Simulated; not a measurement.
# Na8K4, revPBE: a self-consistent calculation at fixed positions

Program: an electronic-structure code (development build), plane waves with its own PAW datasets. The cell matches entry 1538591 of the Crystallography Open Database, at 0.999 times its volume per atom.

## Input

Lengths are in Å, energies in eV and positions fractional. Keys for the starting density, mixing and convergence are left out.

```yaml
crystal:
  lattice:
    - [7.48702729, 0.0, 0.0]
    - [-3.74351364, 6.48395555, 0.0]
    - [0.0, 0.0, 12.28512221]
  atoms:
    - { symbol: Na, position: [0.17, 0.34, 0.25] }
    - { symbol: Na, position: [0.83, 0.17, 0.75] }
    - { symbol: Na, position: [0.66, 0.83, 0.25] }
    - { symbol: Na, position: [0.83, 0.66, 0.75] }
    - { symbol: Na, position: [0.17, 0.83, 0.25] }
    - { symbol: Na, position: [0.34, 0.17, 0.75] }
    - { symbol: K, position: [0.3333, 0.6667, 0.07] }
    - { symbol: K, position: [0.6666, 0.3333, 0.57] }
    - { symbol: K, position: [0.3333, 0.6667, 0.43] }
    - { symbol: K, position: [0.6667, 0.3334, 0.93] }
    - { symbol: Na, position: [0.0, 0.0, 0.0] }
    - { symbol: Na, position: [0.0, 0.0, 0.5] }
kpoints:
  mp_grid: { grid: [3, 3, 2], shift: [0.0, 0.0, 0.0] }
magnetization:
  spin_polarized: false
scf:
  occupations: { method: cold, width: 0.14 }
  lower_state_search: "off"
hamiltonian:
  pseudopotentials: { kind: paw }
  xc: revpbe
basis:
  ecutwfc: 420
```

## Result

- Free energy: -18066.2688 eV per cell, -1505.5224 eV per atom (its zero depends on the PAW datasets)
- Energy extrapolated to zero smearing: -18066.2696 eV per cell
- Valence electrons: 108
- k-points at the start of the run: 8
- Spin: not polarised

Electrons near each atom are the smooth valence density's integral over a sphere (radii in Å: Na 1.40, K 1.40). The spheres may overlap, only waves up to 11 Å⁻¹ are summed, and the values aren't ionic charges.

| Atom | Electrons |
|---|---|
| Na 1 | 8.25 |
| Na 2 | 8.25 |
| Na 3 | 8.25 |
| Na 4 | 8.25 |
| Na 5 | 8.25 |
| Na 6 | 8.25 |
| K 7 | 7.84 |
| K 8 | 7.84 |
| K 9 | 7.84 |
| K 10 | 7.84 |
| Na 11 | 8.21 |
| Na 12 | 8.21 |

Long-wave Fourier components of the smooth valence density, as its integral over the cell times exp(-iG·r), in electrons:

| h k l | d, Å | Re | Im |
|---|---|---|---|
| 1 -1 0 | 6.484 | 8.28 | 0.00 |
| 0 1 0 | 6.484 | 8.29 | 0.00 |
| 1 0 0 | 6.484 | 8.29 | 0.00 |
| 0 0 2 | 6.143 | -13.6 | 0.00 |
| 1 -1 1 | 5.734 | 25.3 | 0.00 |
| 1 -1 -1 | 5.734 | -25.3 | 0.00 |
| 0 1 1 | 5.734 | 25.3 | 0.00 |
| 0 1 -1 | 5.734 | -25.3 | 0.00 |
| 1 0 1 | 5.734 | -25.3 | 0.00 |
| 1 0 -1 | 5.734 | 25.3 | 0.00 |
| 1 -1 2 | 4.459 | 0.46 | 0.00 |
| 1 -1 -2 | 4.459 | 0.46 | 0.00 |
| 0 1 2 | 4.459 | 0.46 | 0.00 |
| 0 1 -2 | 4.459 | 0.47 | 0.00 |

This state isn't known to be the ground state.
